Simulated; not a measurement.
# Li4Ag2Al2, a composed functional: a self-consistent calculation at fixed positions

Program: an electronic-structure code (development build), plane waves with its own PAW datasets. The cell is strained, with displaced atoms. It was generated, and needn't be a real material.

## Input

Lengths are in Å, energies in eV and positions fractional. Keys for the starting density, mixing and convergence are left out.

```yaml
crystal:
  lattice:
    - [-3.155553, 6.401116, 2.934422]
    - [3.153445, -0.06603, 3.064374]
    - [3.163596, 3.242671, -0.076182]
  atoms:
    - { symbol: Li, position: [0.254252, 0.758126, 0.503798] }
    - { symbol: Li, position: [0.75536, 0.254882, 0.482109] }
    - { symbol: Ag, position: [0.376918, 0.099589, 0.770309] }
    - { symbol: Ag, position: [0.866636, 0.582759, 0.77085] }
    - { symbol: Al, position: [0.994662, 0.994492, 0.014656] }
    - { symbol: Al, position: [0.497472, 0.510436, 0.980357] }
    - { symbol: Li, position: [0.119076, 0.379289, 0.26075] }
    - { symbol: Li, position: [0.628914, 0.892725, 0.256901] }
kpoints:
  mp_grid: { grid: [3, 5, 5], shift: [0.5, 0.5, 0.0] }
magnetization:
  spin_polarized: false
scf:
  occupations: { method: fermi_dirac }
  lower_state_search: "off"
hamiltonian:
  pseudopotentials: { kind: paw }
  xc: { exchange: { pbe: 0.52, slater: 0.48 }, correlation: lda }
basis:
  ecutwfc: 420
```

## Result

- Free energy: -16994.6157 eV per cell, -2124.3270 eV per atom (its zero depends on the PAW datasets)
- Energy extrapolated to zero smearing: -16994.5729 eV per cell
- Valence electrons: 56
- k-points at the start of the run: 38
- Spin: not polarised

Electrons near each atom are the smooth valence density's integral over a sphere (radii in Å: Li 1.40, Ag 1.40, Al 1.40). The spheres may overlap, only waves up to 11 Å⁻¹ are summed, and the values aren't ionic charges.

| Atom | Electrons |
|---|---|
| Li 1 | 2.78 |
| Li 2 | 2.84 |
| Ag 3 | 18.19 |
| Ag 4 | 18.20 |
| Al 5 | 2.02 |
| Al 6 | 2.05 |
| Li 7 | 2.77 |
| Li 8 | 2.80 |

Long-wave Fourier components of the smooth valence density, as the integral over the cell of the density times exp(-iG·r), in electrons:

| h k l | d, Å | Re | Im |
|---|---|---|---|
| 1 0 0 | 7.175 | -0.69 | 0.95 |
| 1 0 1 | 3.929 | -0.35 | -0.86 |
| 0 1 1 | 3.791 | 0.71 | -1.17 |
| 0 1 0 | 3.767 | -0.67 | -1.33 |
| 0 0 1 | 3.703 | 1.32 | 24.2 |
| 1 -1 0 | 3.687 | -8.02 | -24.0 |
| 2 0 0 | 3.587 | -3.37 | 24.5 |
| 1 1 1 | 3.585 | 1.16 | -23.8 |
| 2 0 1 | 3.236 | -25.1 | 2.57 |
| 1 -1 -1 | 3.159 | -24.8 | 1.06 |
| 1 1 0 | 3.068 | -23.7 | -5.94 |
| 2 -1 0 | 2.943 | 0.12 | 0.18 |
| 1 0 -1 | 2.888 | 0.12 | 0.90 |
| 2 1 1 | 2.830 | 1.77 | 2.41 |

This state isn't known to be the ground state.
